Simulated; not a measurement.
# SnPd2Sm, PBEsol with spin-orbit coupling: a self-consistent calculation at fixed positions

Program: an electronic-structure code (development build), plane waves with its own PAW datasets. The cell is a known structure type with other elements put in, at an estimated volume. It was generated, and needn't be a real material.

## Input

Lengths are in Å, energies in eV and positions fractional. Keys for the starting density, mixing and convergence are left out.

```yaml
crystal:
  lattice:
    - [0.0, 3.42551246, 3.42551246]
    - [3.42551246, 0.0, 3.42551246]
    - [3.42551246, 3.42551246, 0.0]
  atoms:
    - { symbol: Sn, position: [0.0, 0.0, 0.0] }
    - { symbol: Pd, position: [0.25, 0.25, 0.25], spin: 1, spin_axis: [0.84023, 0.07574, -0.53691] }
    - { symbol: Pd, position: [0.75, 0.75, 0.75], spin: 1, spin_axis: [0.84023, 0.07574, -0.53691] }
    - { symbol: Sm, position: [0.5, 0.5, 0.5], spin: 5, spin_axis: [0.84023, 0.07574, -0.53691] }
kpoints:
  mp_grid: { grid: [5, 5, 5], shift: [0.0, 0.0, 0.0] }
magnetization:
  noncollinear: true
  spin_orbit: true
scf:
  occupations: { method: fermi_dirac }
hamiltonian:
  pseudopotentials: { kind: paw_fr }
  xc: pbesol
basis:
  ecutwfc: 420
```

## Result

- Free energy: -27925.2935 eV per cell, -6981.3234 eV per atom (its zero depends on the PAW datasets)
- Energy extrapolated to zero smearing: -27925.1309 eV per cell
- Valence electrons: 66
- k-points at the start of the run: 63
- Spin: spinor wavefunctions
- Total spin moment of the cell: about (5.5, 0.0, 0.0) μB

Electrons near each atom are the smooth valence density's integral over a sphere (radii in Å: Sn 1.40, Pd 1.40, Sm 1.40). The spheres may overlap, only waves up to 11 Å⁻¹ are summed, and the values aren't ionic charges. The spin moments are the program's own, under a smooth weight round each atom that overlaps its neighbours', so an atom can show some of a neighbour's spin and they needn't add up to the total.

| Atom | Electrons | Spin moment (x, y, z), μB |
|---|---|---|
| Sn 1 | 12.27 | 0.00, 0.00, 0.00 |
| Pd 2 | 17.27 | 0.00, 0.00, 0.00 |
| Pd 3 | 17.27 | 0.00, 0.00, 0.00 |
| Sm 4 | 13.84 | 5.10, -0.01, -0.03 |

Long-wave Fourier components of the smooth valence density, as the integral over the cell of the density times exp(-iG·r), in electrons:

| h k l | d, Å | Re | Im |
|---|---|---|---|
| 0 0 1 | 3.955 | -0.93 | 0.00 |
| 0 1 0 | 3.955 | -0.93 | 0.00 |
| 1 0 0 | 3.955 | -0.93 | 0.00 |
| 1 1 1 | 3.955 | -0.93 | 0.00 |
| 0 1 1 | 3.425 | -6.81 | 0.00 |
| 1 0 1 | 3.425 | -6.80 | 0.00 |
| 1 1 0 | 3.425 | -6.80 | 0.00 |
| 0 1 -1 | 2.422 | 32.4 | 0.00 |
| 1 0 -1 | 2.422 | 32.4 | 0.00 |
| 1 1 2 | 2.422 | 32.4 | 0.00 |
| 1 2 1 | 2.422 | 32.4 | 0.00 |
| 1 -1 0 | 2.422 | 32.4 | 0.00 |
| 2 1 1 | 2.422 | 32.4 | 0.00 |
| 0 0 2 | 1.978 | -4.27 | 0.00 |

This state isn't known to be the ground state. An open f shell has many self-consistent states, and a run often ends in a higher one.
